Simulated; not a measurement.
# SbBa2Na3O6, a composed functional: a self-consistent calculation at fixed positions

Program: an electronic-structure code (development build), plane waves with its own PAW datasets. The cell is a known structure type with other elements put in, then strained and with its atoms displaced. It was generated, and needn't be a real material.

## Input

Lengths are in Å, energies in eV and positions fractional. Keys for the starting density, mixing and convergence are left out.

```yaml
crystal:
  lattice:
    - [3.064959, 5.268157, 0.025576]
    - [2.995229, -5.227863, -0.007453]
    - [2.007953, -0.005779, -6.063755]
  atoms:
    - { symbol: Sb, position: [0.998064, 0.981827, 0.998961] }
    - { symbol: Ba, position: [0.684616, 0.338588, 0.990407] }
    - { symbol: Ba, position: [0.34638, 0.674094, 0.983638] }
    - { symbol: Na, position: [0.496414, 0.49522, 0.5223] }
    - { symbol: Na, position: [0.863302, 0.198388, 0.490077] }
    - { symbol: Na, position: [0.187392, 0.837714, 0.512944] }
    - { symbol: O, position: [0.632036, 0.954708, 0.197151] }
    - { symbol: O, position: [0.066505, 0.355664, 0.805032] }
    - { symbol: O, position: [0.337296, 0.019322, 0.815069] }
    - { symbol: O, position: [0.947619, 0.629795, 0.192284] }
    - { symbol: O, position: [0.718034, 0.722484, 0.840946] }
    - { symbol: O, position: [0.217971, 0.252388, 0.205011] }
kpoints:
  mp_grid: { grid: [4, 4, 3], shift: [0.0, 0.5, 0.0] }
magnetization:
  spin_polarized: false
scf:
  occupations: { method: gaussian, width: 0.1403 }
  lower_state_search: "off"
hamiltonian:
  pseudopotentials: { kind: paw }
  xc:
    exchange: { pbe: { weight: 1.0, kappa: 0.913, mu: 0.1345 } }
    correlation: lyp
basis:
  ecutwfc: 420
```

## Result

- Free energy: -25925.7998 eV per cell, -2160.4833 eV per atom (its zero depends on the PAW datasets)
- Energy extrapolated to zero smearing: -25925.7998 eV per cell
- Valence electrons: 98
- k-points at the start of the run: 24
- Spin: not polarised

Electrons near each atom are the smooth valence density's integral over a sphere (radii in Å: Sb 1.40, Ba 1.40, Na 1.40, O 0.95). The spheres may overlap, only waves up to 11 Å⁻¹ are summed, and the values aren't ionic charges.

| Atom | Electrons |
|---|---|
| Sb 1 | 13.09 |
| Ba 2 | 7.75 |
| Ba 3 | 7.88 |
| Na 4 | 8.20 |
| Na 5 | 8.24 |
| Na 6 | 8.22 |
| O 7 | 5.60 |
| O 8 | 5.64 |
| O 9 | 5.68 |
| O 10 | 5.63 |
| O 11 | 5.73 |
| O 12 | 5.57 |

Long-wave Fourier components of the smooth valence density, as its integral over the cell times exp(-iG·r), in electrons:

| h k l | d, Å | Re | Im |
|---|---|---|---|
| 0 0 1 | 6.070 | 16.3 | 1.66 |
| 1 -1 0 | 5.248 | 6.77 | 1.26 |
| 1 0 0 | 5.080 | 9.40 | -1.86 |
| 0 1 0 | 5.018 | 6.58 | 1.08 |
| 1 0 1 | 4.552 | 9.21 | 0.09 |
| 0 1 1 | 4.525 | 5.99 | 2.36 |
| 1 -1 -1 | 3.982 | 5.79 | -2.06 |
| 1 -1 1 | 3.957 | 8.23 | 0.01 |
| 1 0 -1 | 3.460 | 2.68 | 4.98 |
| 0 1 -1 | 3.432 | 7.86 | 5.05 |
| 0 0 2 | 3.035 | 15.9 | 1.41 |
| 2 -1 0 | 3.009 | -7.07 | 0.54 |
| 1 0 2 | 2.987 | 1.98 | 1.63 |
| 1 1 1 | 2.986 | -2.39 | 5.10 |

This state isn't known to be the ground state.
